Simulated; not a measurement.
# F12Br2H2, a composed functional: a self-consistent calculation at fixed positions

Program: an electronic-structure code (development build), plane waves with its own PAW datasets. The cell is a known structure type with other elements put in, at an estimated volume. It was generated, and needn't be a real material.

## Input

Lengths are in Å, energies in eV and positions fractional. Keys for the starting density, mixing and convergence are left out.

```yaml
crystal:
  lattice:
    - [5.190783, 0.0, 0.0]
    - [0.0, 5.588135, 0.0]
    - [-1.655371, 0.0, 8.217118]
  atoms:
    - { symbol: F, position: [0.353, 0.061, 0.293] }
    - { symbol: F, position: [0.647, 0.561, 0.707] }
    - { symbol: F, position: [0.807, 0.902, 0.424] }
    - { symbol: F, position: [0.193, 0.402, 0.576] }
    - { symbol: F, position: [0.724, 0.46, 0.377] }
    - { symbol: F, position: [0.276, 0.96, 0.623] }
    - { symbol: F, position: [0.291, 0.014, 0.954] }
    - { symbol: F, position: [0.709, 0.514, 0.046] }
    - { symbol: F, position: [0.182, 0.428, 0.922] }
    - { symbol: F, position: [0.818, 0.928, 0.078] }
    - { symbol: Br, position: [0.453, 0.248, 0.6721] }
    - { symbol: Br, position: [0.547, 0.748, 0.3279] }
    - { symbol: H, position: [0.2596, 0.25, 0.0917] }
    - { symbol: H, position: [0.7404, 0.75, 0.9083] }
    - { symbol: F, position: [0.228, 0.547, 0.228] }
    - { symbol: F, position: [0.772, 0.047, 0.772] }
kpoints:
  mp_grid: { grid: [4, 3, 3], shift: [0.0, 0.5, 0.5] }
magnetization:
  spin_polarized: false
scf:
  occupations: { method: fermi_dirac }
  lower_state_search: "off"
hamiltonian:
  pseudopotentials: { kind: paw }
  xc: { exchange: { b88: 0.18, slater: 0.82 }, correlation: vwn5 }
basis:
  ecutwfc: 420
```

## Result

- Free energy: -15022.7814 eV per cell, -938.9238 eV per atom (its zero depends on the PAW datasets)
- Energy extrapolated to zero smearing: -15022.5076 eV per cell
- Valence electrons: 100
- k-points at the start of the run: 14
- Spin: not polarised

Electrons near each atom are the smooth valence density's integral over a sphere (radii in Å: F 0.96, Br 1.40, H 0.66). The spheres may overlap, only waves up to 11 Å⁻¹ are summed, and the values aren't ionic charges.

| Atom | Electrons |
|---|---|
| F 1 | 6.56 |
| F 2 | 6.56 |
| F 3 | 6.72 |
| F 4 | 6.72 |
| F 5 | 6.59 |
| F 6 | 6.59 |
| F 7 | 6.40 |
| F 8 | 6.40 |
| F 9 | 6.40 |
| F 10 | 6.40 |
| Br 11 | 6.88 |
| Br 12 | 6.88 |
| H 13 | 0.26 |
| H 14 | 0.26 |
| F 15 | 6.53 |
| F 16 | 6.53 |

Long-wave Fourier components of the smooth valence density, as its integral over the cell times exp(-iG·r), in electrons:

| h k l | d, Å | Re | Im |
|---|---|---|---|
| 0 0 1 | 8.217 | -2.46 | 0.00 |
| 1 0 0 | 5.089 | -10.4 | 0.00 |
| 1 0 -1 | 4.768 | 2.84 | 0.00 |
| 0 1 1 | 4.621 | 10.0 | 2.84 |
| 0 1 -1 | 4.621 | -10.0 | -2.84 |
| 0 0 2 | 4.109 | -1.78 | 0.00 |
| 1 0 1 | 3.988 | 6.69 | 0.00 |
| 1 1 0 | 3.762 | -12.2 | -1.64 |
| 1 -1 0 | 3.762 | 12.2 | -1.64 |
| 1 1 -1 | 3.627 | 0.16 | -0.46 |
| 1 -1 -1 | 3.627 | -0.16 | -0.46 |
| 1 0 -2 | 3.559 | 16.3 | 0.00 |
| 0 1 2 | 3.310 | -0.19 | 2.54 |
| 0 1 -2 | 3.310 | 0.19 | -2.54 |

This state isn't known to be the ground state.
